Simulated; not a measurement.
# B3N6NaSr4, r2SCAN: a self-consistent calculation at fixed positions

Program: an electronic-structure code (development build), plane waves with its own PAW datasets. The cell matches entry 8103450 of the Crystallography Open Database, at 1.035 times its volume per atom.

## Input

Lengths are in Å, energies in eV and positions fractional. Keys for the starting density, mixing and convergence are left out.

```yaml
crystal:
  lattice:
    - [-3.828135, 3.828135, 3.828135]
    - [3.828135, -3.828135, 3.828135]
    - [3.828135, 3.828135, -3.828135]
  atoms:
    - { symbol: B, position: [0.0, 0.5, 0.5] }
    - { symbol: B, position: [0.5, 0.0, 0.5] }
    - { symbol: B, position: [0.5, 0.5, 0.0] }
    - { symbol: "N", position: [0.0, 0.325, 0.325] }
    - { symbol: "N", position: [0.325, 0.0, 0.325] }
    - { symbol: "N", position: [0.0, 0.675, 0.675] }
    - { symbol: "N", position: [0.675, 0.0, 0.675] }
    - { symbol: "N", position: [0.325, 0.325, 0.0] }
    - { symbol: "N", position: [0.675, 0.675, 0.0] }
    - { symbol: Na, position: [0.0, 0.0, 0.0] }
    - { symbol: Sr, position: [0.5, 0.5, 0.5] }
    - { symbol: Sr, position: [0.5, 0.0, 0.0] }
    - { symbol: Sr, position: [0.0, 0.0, 0.5] }
    - { symbol: Sr, position: [0.0, 0.5, 0.0] }
kpoints:
  mp_grid: { grid: [4, 4, 4], shift: [0.5, 0.5, 0.5] }
magnetization:
  spin_polarized: false
scf:
  occupations: { method: fermi_dirac, width: 0.0115 }
  lower_state_search: "off"
hamiltonian:
  pseudopotentials: { kind: paw }
  xc: r2scan
total_charge: 1
basis:
  ecutwfc: 500
```

## Result

- Free energy: -18511.1475 eV per cell, -1322.2248 eV per atom (its zero depends on the PAW datasets)
- Energy extrapolated to zero smearing: -18511.1443 eV per cell
- Valence electrons: 87
- k-points at the start of the run: 6
- Spin: not polarised

Electrons near each atom are the smooth valence density's integral over a sphere (radii in Å: B 1.15, N 1.02, Na 1.40, Sr 1.40). The spheres may overlap, only waves up to 11 Å⁻¹ are summed, and the values aren't ionic charges.

| Atom | Electrons |
|---|---|
| B 1 | 4.40 |
| B 2 | 4.40 |
| B 3 | 4.40 |
| N 4 | 5.05 |
| N 5 | 5.05 |
| N 6 | 5.05 |
| N 7 | 5.05 |
| N 8 | 5.05 |
| N 9 | 5.05 |
| Na 10 | 8.43 |
| Sr 11 | 7.99 |
| Sr 12 | 7.99 |
| Sr 13 | 7.99 |
| Sr 14 | 7.99 |

Long-wave Fourier components of the smooth valence density, as its integral over the cell times exp(-iG·r), in electrons:

| h k l | d, Å | Re | Im |
|---|---|---|---|
| 0 0 1 | 5.414 | 6.69 | 0.00 |
| 0 1 0 | 5.414 | 6.69 | 0.00 |
| 0 1 -1 | 5.414 | 6.69 | 0.00 |
| 1 0 0 | 5.414 | 6.69 | 0.00 |
| 1 0 -1 | 5.414 | 6.69 | 0.00 |
| 1 -1 0 | 5.414 | 6.69 | 0.00 |
| 1 1 -1 | 3.828 | 0.48 | 0.00 |
| 1 -1 1 | 3.828 | 0.48 | 0.00 |
| 1 -1 -1 | 3.828 | 0.48 | 0.00 |
| 0 1 1 | 3.126 | -5.57 | 0.00 |
| 0 1 -2 | 3.126 | -5.57 | 0.00 |
| 0 2 -1 | 3.126 | -5.57 | 0.00 |
| 1 0 1 | 3.126 | -5.57 | 0.00 |
| 1 0 -2 | 3.126 | -5.57 | 0.00 |

This state isn't known to be the ground state.
